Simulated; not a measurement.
# Hg2Cr4O8, PBE +U: a self-consistent calculation at fixed positions

Program: an electronic-structure code (development build), plane waves with its own PAW datasets. The cell is strained, with displaced atoms. It was generated, and needn't be a real material.

## Input

Lengths are in Å, energies in eV and positions fractional. Keys for the starting density, mixing and convergence are left out.

```yaml
crystal:
  lattice:
    - [0.186699, 4.218965, 4.237733]
    - [4.340643, 0.056161, 4.368271]
    - [4.479301, 4.488162, -0.082498]
  atoms:
    - { symbol: Hg, position: [0.379858, 0.356467, 0.371561] }
    - { symbol: Hg, position: [0.613111, 0.607058, 0.631313] }
    - { symbol: Cr, position: [0.980214, 0.026204, 0.010648] }
    - { symbol: Cr, position: [0.506751, 0.013803, 0.004296] }
    - { symbol: Cr, position: [0.995605, 0.022241, 0.501574] }
    - { symbol: Cr, position: [0.987628, 0.517638, 0.993318] }
    - { symbol: O, position: [0.263145, 0.187778, 0.252648] }
    - { symbol: O, position: [0.169454, 0.783103, 0.761531] }
    - { symbol: O, position: [0.187079, 0.257237, 0.809917] }
    - { symbol: O, position: [0.774705, 0.175513, 0.789472] }
    - { symbol: O, position: [0.798919, 0.220311, 0.19438] }
    - { symbol: O, position: [0.791882, 0.752841, 0.799276] }
    - { symbol: O, position: [0.244432, 0.825959, 0.161908] }
    - { symbol: O, position: [0.762246, 0.802351, 0.21742] }
kpoints:
  mp_grid: { grid: [4, 4, 4], shift: [0.0, 0.5, 0.5] }
magnetization:
  spin_polarized: true
scf:
  occupations: { method: cold, width: 0.1288 }
hamiltonian:
  pseudopotentials: { kind: paw }
  xc: pbe
  hubbard:
    projectors: all-electron-ortho-atomic
    sites:
      - { species: Cr, l: d, u_eff: 2.49 }
      - { species: O, l: p, u_eff: 5.56 }
basis:
  ecutwfc: 420
```

## Result

- Free energy: -45650.6960 eV per cell, -3260.7640 eV per atom (its zero depends on the PAW datasets)
- Energy extrapolated to zero smearing: -45650.6960 eV per cell
- Valence electrons: 144
- k-points at the start of the run: 32
- Spin: collinear
- Total spin moment of the cell: about 6.0 μB

Electrons near each atom are the smooth valence density's integral over a sphere (radii in Å: Hg 1.40, Cr 1.40, O 0.95). The spheres may overlap, only waves up to 11 Å⁻¹ are summed, and the values aren't ionic charges. The spin moments are the program's own, from other spheres that don't overlap.

| Atom | Electrons | Spin moment, μB |
|---|---|---|
| Hg 1 | 18.71 | 0.01 |
| Hg 2 | 18.58 | 0.01 |
| Cr 3 | 15.48 | 1.98 |
| Cr 4 | 14.16 | -2.29 |
| Cr 5 | 13.64 | 2.49 |
| Cr 6 | 14.21 | 2.16 |
| O 7 | 5.89 | -0.01 |
| O 8 | 5.83 | -0.05 |
| O 9 | 5.80 | 0.00 |
| O 10 | 5.90 | -0.02 |
| O 11 | 5.98 | -0.02 |
| O 12 | 5.88 | -0.01 |
| O 13 | 5.80 | -0.03 |
| O 14 | 5.79 | 0.01 |

Long-wave Fourier components of the smooth valence density, as its integral over the cell times exp(-iG·r), in electrons:

| h k l | d, Å | Re | Im |
|---|---|---|---|
| 0 0 1 | 5.185 | 12.1 | 0.15 |
| 1 1 1 | 5.056 | -3.78 | 5.34 |
| 0 1 0 | 4.967 | 10.8 | -5.70 |
| 1 0 0 | 4.771 | 7.54 | 3.10 |
| 1 1 0 | 4.340 | 1.71 | 0.72 |
| 1 0 1 | 4.312 | 2.29 | 8.37 |
| 0 1 1 | 4.307 | -0.14 | -4.28 |
| 1 1 2 | 3.170 | -26.3 | -14.4 |
| 0 1 -1 | 3.138 | 29.4 | 8.09 |
| 1 2 1 | 3.079 | -26.2 | -3.15 |
| 1 0 -1 | 3.036 | 27.5 | -0.87 |
| 2 1 1 | 2.986 | -26.9 | -5.71 |
| 1 -1 0 | 2.938 | 25.9 | -0.74 |
| 1 0 2 | 2.692 | 27.0 | 2.15 |

This state isn't known to be the ground state.
